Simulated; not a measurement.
# Rb4Se6Ge2, PBE: a self-consistent calculation at fixed positions

Program: an electronic-structure code (development build), plane waves with its own PAW datasets. The cell matches entry 8104146 of the Crystallography Open Database, at 1.007 times its volume per atom.

## Input

Lengths are in Å, energies in eV and positions fractional. Keys for the starting density, mixing and convergence are left out.

```yaml
crystal:
  lattice:
    - [0.0, 7.150654, 0.0]
    - [6.959682, -3.575327, 0.0]
    - [-1.303648, 3.575327, -8.257336]
  atoms:
    - { symbol: Rb, position: [0.8099, 0.4377, 0.8179] }
    - { symbol: Rb, position: [0.1901, 0.5623, 0.1821] }
    - { symbol: Se, position: [0.1117, 0.8156, 0.5922] }
    - { symbol: Se, position: [0.8883, 0.1844, 0.4078] }
    - { symbol: Ge, position: [0.1197, 0.054, 0.8146] }
    - { symbol: Ge, position: [0.8803, 0.946, 0.1854] }
    - { symbol: Se, position: [0.2864, 0.0, 0.0] }
    - { symbol: Se, position: [0.7136, 0.0, 0.0] }
    - { symbol: Rb, position: [0.586, 0.8029, 0.6309] }
    - { symbol: Rb, position: [0.414, 0.1971, 0.3691] }
    - { symbol: Se, position: [0.2984, 0.372, 0.7752] }
    - { symbol: Se, position: [0.7016, 0.628, 0.2248] }
kpoints:
  mp_grid: { grid: [3, 3, 2], shift: [0.0, 0.5, 0.0] }
magnetization:
  spin_polarized: false
scf:
  occupations: { method: fermi_dirac }
  lower_state_search: "off"
hamiltonian:
  pseudopotentials: { kind: paw }
  xc: pbe
basis:
  ecutwfc: 420
```

## Result

- Free energy: -54483.8698 eV per cell, -4540.3225 eV per atom (its zero depends on the PAW datasets)
- Energy extrapolated to zero smearing: -54483.8671 eV per cell
- Valence electrons: 160
- k-points at the start of the run: 10
- Spin: not polarised

Electrons near each atom are the smooth valence density's integral over a sphere (radii in Å: Rb 1.40, Se 1.40, Ge 1.40). The spheres may overlap, only waves up to 11 Å⁻¹ are summed, and the values aren't ionic charges.

| Atom | Electrons |
|---|---|
| Rb 1 | 7.45 |
| Rb 2 | 7.45 |
| Se 3 | 15.05 |
| Se 4 | 15.05 |
| Ge 5 | 12.99 |
| Ge 6 | 12.99 |
| Se 7 | 14.94 |
| Se 8 | 14.94 |
| Rb 9 | 7.45 |
| Rb 10 | 7.45 |
| Se 11 | 15.07 |
| Se 12 | 15.07 |

Long-wave Fourier components of the smooth valence density, as its integral over the cell times exp(-iG·r), in electrons:

| h k l | d, Å | Re | Im |
|---|---|---|---|
| 0 0 1 | 8.257 | 15.8 | 0.00 |
| 0 1 0 | 6.875 | 35.9 | 0.00 |
| 1 0 0 | 6.070 | 18.1 | 0.00 |
| 1 -1 1 | 6.070 | 18.1 | 0.00 |
| 1 0 1 | 5.784 | 26.8 | 0.00 |
| 1 -1 0 | 5.784 | 26.8 | 0.00 |
| 0 1 -1 | 5.742 | 7.75 | 0.00 |
| 0 1 1 | 4.920 | 24.4 | 0.00 |
| 1 0 -1 | 4.314 | -42.7 | 0.00 |
| 1 -1 2 | 4.314 | -42.7 | 0.00 |
| 0 0 2 | 4.129 | -11.9 | 0.00 |
| 1 0 2 | 4.017 | -2.58 | 0.00 |
| 1 -1 -1 | 4.017 | -2.58 | 0.00 |
| 1 1 0 | 3.872 | 6.52 | 0.00 |

This state isn't known to be the ground state.
